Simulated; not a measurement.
# Si2Ni2Nd, a composed functional: a self-consistent calculation at fixed positions

Program: an electronic-structure code (development build), plane waves with its own PAW datasets. The cell is a known structure type with other elements put in, then strained and with its atoms displaced. It was generated, and needn't be a real material.

## Input

Lengths are in Å, energies in eV and positions fractional. Keys for the starting density, mixing and convergence are left out.

```yaml
crystal:
  lattice:
    - [-0.001579, 4.179065, 0.013202]
    - [4.124651, -0.001579, -0.042314]
    - [2.111733, 2.073082, -4.957583]
  atoms:
    - { symbol: Si, position: [0.394521, 0.403721, 0.265835] }
    - { symbol: Si, position: [0.567966, 0.711939, 0.756608] }
    - { symbol: Ni, position: [0.808322, 0.274101, 0.455635] }
    - { symbol: Ni, position: [0.178745, 0.729807, 0.49845] }
    - { symbol: Nd, position: [0.97924, 0.981265, 0.054228] }
kpoints:
  mp_grid: { grid: [5, 5, 4], shift: [0.5, 0.5, 0.0] }
magnetization:
  spin_polarized: false
scf:
  occupations: { method: fermi_dirac, width: 0.0154 }
  lower_state_search: "off"
hamiltonian:
  pseudopotentials: { kind: paw }
  xc: { exchange: { rpbe: 0.86, b88: 0.14 }, correlation: pbe }
basis:
  ecutwfc: 420
```

## Result

- Free energy: -20312.4563 eV per cell, -4062.4913 eV per atom (its zero depends on the PAW datasets)
- Energy extrapolated to zero smearing: -20312.4461 eV per cell
- Valence electrons: 58
- k-points at the start of the run: 51
- Spin: not polarised

Electrons near each atom are the smooth valence density's integral over a sphere (radii in Å: Si 1.40, Ni 1.38, Nd 1.40). The spheres may overlap, only waves up to 11 Å⁻¹ are summed, and the values aren't ionic charges.

| Atom | Electrons |
|---|---|
| Si 1 | 3.67 |
| Si 2 | 3.37 |
| Ni 3 | 17.93 |
| Ni 4 | 17.80 |
| Nd 5 | 11.54 |

Long-wave Fourier components of the smooth valence density, as its integral over the cell times exp(-iG·r), in electrons:

| h k l | d, Å | Re | Im |
|---|---|---|---|
| 0 0 1 | 4.942 | -22.1 | -8.04 |
| 1 0 0 | 3.858 | 17.3 | 1.21 |
| 1 0 1 | 3.840 | -1.49 | -3.37 |
| 0 1 1 | 3.834 | 5.71 | -0.56 |
| 0 1 0 | 3.779 | 2.23 | 1.80 |
| 1 -1 0 | 2.936 | -18.1 | -0.42 |
| 1 1 1 | 2.934 | -16.2 | -5.51 |
| 0 1 2 | 2.600 | 8.27 | -2.31 |
| 1 0 -1 | 2.595 | -7.57 | 3.89 |
| 1 0 2 | 2.579 | 8.81 | -1.65 |
| 0 1 -1 | 2.549 | 12.1 | 0.92 |
| 1 -1 -1 | 2.546 | 27.9 | -0.11 |
| 1 1 2 | 2.534 | 27.1 | 5.41 |
| 1 1 0 | 2.512 | 26.0 | 1.85 |

This state isn't known to be the ground state.
